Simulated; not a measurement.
# Ba2Cd2Br2F2, PBE: a self-consistent calculation at fixed positions

Program: an electronic-structure code (development build), plane waves with its own PAW datasets. The cell is a known structure type with other elements put in, at an estimated volume. It was generated, and needn't be a real material.

## Input

Lengths are in Å, energies in eV and positions fractional. Keys for the starting density, mixing and convergence are left out.

```yaml
crystal:
  lattice:
    - [4.678913, 0.0, 0.0]
    - [0.0, 4.678913, 0.0]
    - [0.0, 0.0, 9.952091]
  atoms:
    - { symbol: Ba, position: [0.25, 0.25, 0.35865] }
    - { symbol: Ba, position: [0.75, 0.75, 0.64135] }
    - { symbol: Cd, position: [0.25, 0.75, 0.0] }
    - { symbol: Cd, position: [0.75, 0.25, 0.0] }
    - { symbol: Br, position: [0.25, 0.25, 0.81486] }
    - { symbol: Br, position: [0.75, 0.75, 0.18514] }
    - { symbol: F, position: [0.25, 0.75, 0.5] }
    - { symbol: F, position: [0.75, 0.25, 0.5] }
kpoints:
  mp_grid: { grid: [4, 4, 2], shift: [0.0, 0.0, 0.5] }
magnetization:
  spin_polarized: false
scf:
  occupations: { method: fermi_dirac, width: 0.0569 }
  lower_state_search: "off"
hamiltonian:
  pseudopotentials: { kind: paw }
  xc: pbe
basis:
  ecutwfc: 420
```

## Result

- Free energy: -35600.1144 eV per cell, -4450.0143 eV per atom (its zero depends on the PAW datasets)
- Energy extrapolated to zero smearing: -35600.0970 eV per cell
- Valence electrons: 88
- k-points at the start of the run: 6
- Spin: not polarised

Electrons near each atom are the smooth valence density's integral over a sphere (radii in Å: Ba 1.40, Cd 1.40, Br 1.40, F 0.96). The spheres may overlap, only waves up to 11 Å⁻¹ are summed, and the values aren't ionic charges.

| Atom | Electrons |
|---|---|
| Ba 1 | 7.30 |
| Ba 2 | 7.30 |
| Cd 3 | 18.71 |
| Cd 4 | 18.71 |
| Br 5 | 6.08 |
| Br 6 | 6.08 |
| F 7 | 6.68 |
| F 8 | 6.68 |

Long-wave Fourier components of the smooth valence density, as its integral over the cell times exp(-iG·r), in electrons:

| h k l | d, Å | Re | Im |
|---|---|---|---|
| 0 0 1 | 9.952 | 18.7 | 0.00 |
| 0 0 2 | 4.976 | 37.5 | 0.00 |
| 0 1 1 | 4.234 | -0.10 | 0.00 |
| 0 1 -1 | 4.234 | 0.10 | 0.00 |
| 1 0 1 | 4.234 | -0.10 | 0.00 |
| 1 0 -1 | 4.234 | 0.10 | 0.00 |
| 0 1 2 | 3.409 | 13.3 | 0.00 |
| 0 1 -2 | 3.409 | -13.3 | 0.00 |
| 1 0 2 | 3.409 | 13.3 | 0.00 |
| 1 0 -2 | 3.409 | -13.3 | 0.00 |
| 0 0 3 | 3.317 | 18.0 | 0.00 |
| 1 1 0 | 3.308 | 25.5 | 0.00 |
| 1 -1 0 | 3.308 | -25.5 | 0.00 |
| 1 1 1 | 3.139 | 18.7 | 0.00 |

This state isn't known to be the ground state.
